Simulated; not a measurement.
# NiV2Se4, r2SCAN with spin-orbit coupling: a self-consistent calculation at fixed positions

Program: an electronic-structure code (development build), plane waves with its own PAW datasets. The cell is strained, with displaced atoms. It was generated, and needn't be a real material.

## Input

Lengths are in Å, energies in eV and positions fractional. Keys for the starting density, mixing and convergence are left out.

```yaml
crystal:
  lattice:
    - [0.046264, 3.427154, 0.100043]
    - [3.129466, -1.67224, -0.108528]
    - [0.530342, -0.332009, -11.998785]
  atoms:
    - { symbol: Ni, position: [0.984681, 0.998755, 0.994976] }
    - { symbol: V, position: [0.954682, 0.933611, 0.736796] }
    - { symbol: V, position: [0.047311, 0.110977, 0.260104] }
    - { symbol: Se, position: [0.301047, 0.669702, 0.632663] }
    - { symbol: Se, position: [0.663275, 0.318852, 0.359568] }
    - { symbol: Se, position: [0.313915, 0.703569, 0.113412] }
    - { symbol: Se, position: [0.629691, 0.301221, 0.889848] }
kpoints:
  mp_grid: { grid: [6, 6, 2], shift: [0.0, 0.5, 0.0] }
magnetization:
  noncollinear: true
  spin_orbit: true
scf:
  occupations: { method: cold, width: 0.0477 }
hamiltonian:
  pseudopotentials: { kind: paw_fr }
  xc: r2scan
total_charge: 1
basis:
  ecutwfc: 500
```

## Result

- Free energy: -33589.9780 eV per cell, -4798.5683 eV per atom (its zero depends on the PAW datasets)
- Energy extrapolated to zero smearing: -33589.9766 eV per cell
- Valence electrons: 107
- k-points at the start of the run: 36
- Spin: spinor wavefunctions, with every site's spin moment under 0.01 μB

Electrons near each atom are the smooth valence density's integral over a sphere (radii in Å: Ni 1.38, V 1.40, Se 1.40). The spheres may overlap, only waves up to 11 Å⁻¹ are summed, and the values aren't ionic charges.

| Atom | Electrons |
|---|---|
| Ni 1 | 17.89 |
| V 2 | 12.15 |
| V 3 | 12.37 |
| Se 4 | 15.16 |
| Se 5 | 15.27 |
| Se 6 | 15.17 |
| Se 7 | 15.19 |

Long-wave Fourier components of the smooth valence density, as its integral over the cell times exp(-iG·r), in electrons:

| h k l | d, Å | Re | Im |
|---|---|---|---|
| 0 0 1 | 11.972 | 19.1 | -0.20 |
| 0 0 2 | 5.986 | -5.21 | 0.29 |
| 0 0 3 | 3.990 | 27.8 | 3.55 |
| 0 1 0 | 3.146 | 11.3 | -2.21 |
| 0 1 1 | 3.091 | 3.86 | 1.12 |
| 1 0 0 | 3.044 | 8.64 | -1.98 |
| 0 1 -1 | 2.996 | 24.0 | -1.15 |
| 0 0 4 | 2.993 | -11.9 | 1.15 |
| 1 -1 0 | 2.969 | 2.36 | -0.32 |
| 1 0 -1 | 2.965 | 10.8 | 0.52 |
| 1 -1 -1 | 2.938 | 8.77 | -3.05 |
| 1 0 1 | 2.936 | 7.68 | 1.09 |
| 0 1 2 | 2.861 | 39.9 | 3.47 |
| 1 -1 1 | 2.829 | 12.6 | 1.68 |

A later search on this cell and these settings reached a state 118 meV per atom lower, so the state above isn't the ground state.
